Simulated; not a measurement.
# Nd2SO6, r2SCAN: a self-consistent calculation at fixed positions

Program: an electronic-structure code (development build), plane waves with its own PAW datasets. The cell is a slab in vacuum. It was generated, and needn't be a real material.

## Input

Lengths are in Å, energies in eV and positions fractional. Keys for the starting density, mixing and convergence are left out.

```yaml
crystal:
  lattice:
    - [9.557818, 0.0, 0.0]
    - [0.954908, -4.205058, 0.0]
    - [0.0, 0.0, 15.748601]
  atoms:
    - { symbol: Nd, position: [0.632819, 0.682462, 0.021706] }
    - { symbol: Nd, position: [0.298521, 0.353531, 0.023464] }
    - { symbol: S, position: [0.962636, 0.024563, 0.023668] }
    - { symbol: O, position: [0.846513, 0.286393, 0.02811] }
    - { symbol: O, position: [0.650395, 0.962606, 0.149831] }
    - { symbol: O, position: [0.968974, 0.806316, 0.092475] }
    - { symbol: O, position: [0.079625, 0.168743, 0.021547] }
    - { symbol: O, position: [0.243389, 0.37844, 0.175886] }
    - { symbol: O, position: [0.379469, 0.813426, 0.066891] }
kpoints:
  mp_grid: { grid: [2, 4, 1], shift: [0.5, 0.5, 0.0] }
magnetization:
  spin_polarized: false
scf:
  occupations: { method: fermi_dirac }
  lower_state_search: standard
hamiltonian:
  pseudopotentials: { kind: paw }
  xc: r2scan
basis:
  ecutwfc: 500
```

## Result

- Free energy: -18994.6020 eV per cell, -2110.5113 eV per atom (its zero depends on the PAW datasets)
- Energy extrapolated to zero smearing: -18994.2080 eV per cell
- Valence electrons: 70
- k-points at the start of the run: 4
- Spin: not polarised

Electrons near each atom are the smooth valence density's integral over a sphere (radii in Å: Nd 1.40, S 1.32, O 0.95). The spheres may overlap, only waves up to 11 Å⁻¹ are summed, and the values aren't ionic charges.

| Atom | Electrons |
|---|---|
| Nd 1 | 11.42 |
| Nd 2 | 11.41 |
| S 3 | 10.00 |
| O 4 | 6.09 |
| O 5 | 5.30 |
| O 6 | 5.93 |
| O 7 | 6.09 |
| O 8 | 5.23 |
| O 9 | 5.54 |

Long-wave Fourier components of the smooth valence density, as its integral over the cell times exp(-iG·r), in electrons:

| h k l | d, Å | Re | Im |
|---|---|---|---|
| 0 0 1 | 15.749 | 60.5 | -22.9 |
| 1 0 0 | 9.320 | -0.09 | -3.45 |
| 1 0 1 | 8.021 | -1.56 | -1.07 |
| 1 0 -1 | 8.021 | 2.99 | -2.87 |
| 0 0 2 | 7.874 | 39.8 | -32.0 |
| 1 0 2 | 6.015 | 0.41 | 0.70 |
| 1 0 -2 | 6.015 | 3.93 | -0.02 |
| 0 0 3 | 5.250 | 22.6 | -26.9 |
| 2 0 0 | 4.660 | -5.86 | 0.28 |
| 1 0 3 | 4.574 | 2.72 | -1.17 |
| 1 0 -3 | 4.574 | 2.30 | 1.70 |
| 2 0 1 | 4.469 | -4.13 | 5.84 |
| 2 0 -1 | 4.469 | -1.75 | -2.24 |
| 0 1 0 | 4.205 | 1.13 | -1.63 |

This state isn't known to be the ground state.
